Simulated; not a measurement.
# Mn2Se2, PBE: a self-consistent calculation at fixed positions

Program: an electronic-structure code (development build), plane waves with its own PAW datasets. The cell is a known structure type with other elements put in, at an estimated volume. It was generated, and needn't be a real material.

## Input

Lengths are in Å, energies in eV and positions fractional. Keys for the starting density, mixing and convergence are left out.

```yaml
crystal:
  lattice:
    - [1.742385, 3.017894, 0.0]
    - [-1.742385, 3.017894, 0.0]
    - [0.0, 0.0, 6.035745]
  atoms:
    - { symbol: Mn, position: [0.0, 0.0, 0.0], spin: 3.84, spin_axis: [0.55204, -0.08357, 0.82962] }
    - { symbol: Mn, position: [0.0, 0.0, 0.5], spin: 3.84, spin_axis: [0.23984, -0.15881, -0.95773] }
    - { symbol: Se, position: [0.3333, 0.3334, 0.25] }
    - { symbol: Se, position: [0.6666, 0.6667, 0.75] }
kpoints:
  mp_grid: { grid: [6, 6, 3], shift: [0.0, 0.0, 0.0] }
magnetization:
  noncollinear: true
  spin_orbit: false
scf:
  occupations: { method: fermi_dirac, width: 0.0697 }
hamiltonian:
  pseudopotentials: { kind: paw }
  xc: pbe
basis:
  ecutwfc: 420
```

## Result

The moments were held by a constraint that the input above leaves out: spin_locking {"lock_directions": true}.

- Free energy: -18736.9735 eV per cell, -4684.2434 eV per atom (its zero depends on the PAW datasets)
- Energy extrapolated to zero smearing: -18736.9518 eV per cell
- Valence electrons: 62
- k-points at the start of the run: 26
- Spin: spinor wavefunctions
- Total spin moment of the cell: about (2.9, -0.9, -0.5) μB

Electrons near each atom are the smooth valence density's integral over a sphere (radii in Å: Mn 1.40, Se 1.40). The spheres may overlap, only waves up to 11 Å⁻¹ are summed, and the values aren't ionic charges. The spin moments are the program's own, under a smooth weight round each atom that overlaps its neighbours', so an atom can show some of a neighbour's spin and they needn't add up to the total.

| Atom | Electrons | Spin moment (x, y, z), μB |
|---|---|---|
| Mn 1 | 14.53 | 1.76, -0.27, 2.62 |
| Mn 2 | 14.53 | 0.77, -0.51, -3.03 |
| Se 3 | 15.32 | 0.06, -0.02, -0.01 |
| Se 4 | 15.32 | 0.06, -0.02, -0.01 |

Long-wave Fourier components of the smooth valence density, as its integral over the cell times exp(-iG·r), in electrons:

| h k l | d, Å | Re | Im |
|---|---|---|---|
| 0 1 0 | 3.018 | 9.92 | 0.00 |
| 1 0 0 | 3.018 | 9.92 | 0.00 |
| 1 1 0 | 3.018 | 9.92 | 0.00 |
| 0 0 2 | 3.018 | -1.03 | 0.00 |
| 0 1 1 | 2.699 | -17.5 | 0.01 |
| 0 1 -1 | 2.699 | 17.5 | -0.01 |
| 1 0 1 | 2.699 | -17.5 | -0.01 |
| 1 0 -1 | 2.699 | 17.5 | 0.01 |
| 1 1 1 | 2.699 | 17.5 | 0.00 |
| 1 1 -1 | 2.699 | -17.5 | 0.00 |
| 0 1 2 | 2.134 | 24.3 | 0.00 |
| 0 1 -2 | 2.134 | 24.3 | 0.00 |
| 1 0 2 | 2.134 | 24.3 | 0.00 |
| 1 0 -2 | 2.134 | 24.3 | 0.00 |
